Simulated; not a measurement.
# NbCrF6, PBE with spin-orbit coupling: a self-consistent calculation at fixed positions

Program: an electronic-structure code (development build), plane waves with its own PAW datasets. The cell matches entry 4030623 of the Crystallography Open Database, at 1.029 times its volume per atom.

## Input

Lengths are in Å, energies in eV and positions fractional. Keys for the starting density, mixing and convergence are left out.

```yaml
crystal:
  lattice:
    - [0.0, 5.593071, 0.0]
    - [5.593071, 0.0, 0.0]
    - [2.796536, 2.796536, -4.266834]
  atoms:
    - { symbol: Nb, position: [0.0, 0.0, 0.0], spin: 1, spin_axis: [0.48068, 0.48068, -0.73341] }
    - { symbol: Cr, position: [0.5, 0.5, 0.0], spin: -3, spin_axis: [0.48068, 0.48068, -0.73341] }
    - { symbol: F, position: [0.244, 0.244, 0.0] }
    - { symbol: F, position: [0.244, 0.756, 0.0] }
    - { symbol: F, position: [0.756, 0.756, 0.0] }
    - { symbol: F, position: [0.756, 0.244, 0.0] }
    - { symbol: F, position: [0.216, 0.216, 0.568] }
    - { symbol: F, position: [0.784, 0.784, 0.432] }
kpoints:
  mp_grid: { grid: [4, 4, 4], shift: [0.0, 0.0, 0.0] }
magnetization:
  noncollinear: true
  spin_orbit: true
scf:
  occupations: { method: fermi_dirac }
hamiltonian:
  pseudopotentials: { kind: paw_fr }
  xc: pbe
basis:
  ecutwfc: 420
```

## Result

- Free energy: -12785.7913 eV per cell, -1598.2239 eV per atom (its zero depends on the PAW datasets)
- Energy extrapolated to zero smearing: -12785.7357 eV per cell
- Valence electrons: 69
- k-points at the start of the run: 24
- Spin: spinor wavefunctions
- Total spin moment of the cell: about (-0.1, -0.1, 3.4) μB

Electrons near each atom are the smooth valence density's integral over a sphere (radii in Å: Nb 1.40, Cr 1.40, F 0.96). The spheres may overlap, only waves up to 11 Å⁻¹ are summed, and the values aren't ionic charges. The spin moments are the program's own, under a smooth weight round each atom that overlaps its neighbours', so an atom can show some of a neighbour's spin and they needn't add up to the total.

| Atom | Electrons | Spin moment (x, y, z), μB |
|---|---|---|
| Nb 1 | 12.58 | 0.01, 0.01, -0.42 |
| Cr 2 | 13.22 | -0.14, -0.14, 3.42 |
| F 3 | 6.78 | 0.00, 0.00, 0.08 |
| F 4 | 6.78 | 0.00, 0.00, 0.08 |
| F 5 | 6.78 | 0.00, 0.00, 0.08 |
| F 6 | 6.78 | 0.00, 0.00, 0.08 |
| F 7 | 6.78 | 0.00, 0.00, 0.05 |
| F 8 | 6.78 | 0.00, 0.00, 0.05 |

Long-wave Fourier components of the smooth valence density, as its integral over the cell times exp(-iG·r), in electrons:

| h k l | d, Å | Re | Im |
|---|---|---|---|
| 0 1 1 | 4.678 | 1.54 | 0.00 |
| 1 0 1 | 4.678 | 1.54 | 0.00 |
| 0 1 0 | 4.678 | 1.54 | 0.00 |
| 1 0 0 | 4.678 | 1.54 | 0.00 |
| 0 0 1 | 4.267 | 33.5 | 0.00 |
| 1 -1 0 | 3.955 | 31.4 | 0.00 |
| 1 1 1 | 3.955 | 31.4 | 0.00 |
| 1 1 2 | 2.901 | 5.85 | 0.00 |
| 1 -1 1 | 2.901 | 5.85 | 0.00 |
| 1 -1 -1 | 2.901 | 5.85 | 0.00 |
| 1 1 0 | 2.901 | 5.85 | 0.00 |
| 0 2 1 | 2.796 | 4.68 | 0.00 |
| 2 0 1 | 2.796 | 4.68 | 0.00 |
| 0 1 2 | 2.535 | -7.97 | 0.00 |

This state isn't known to be the ground state.
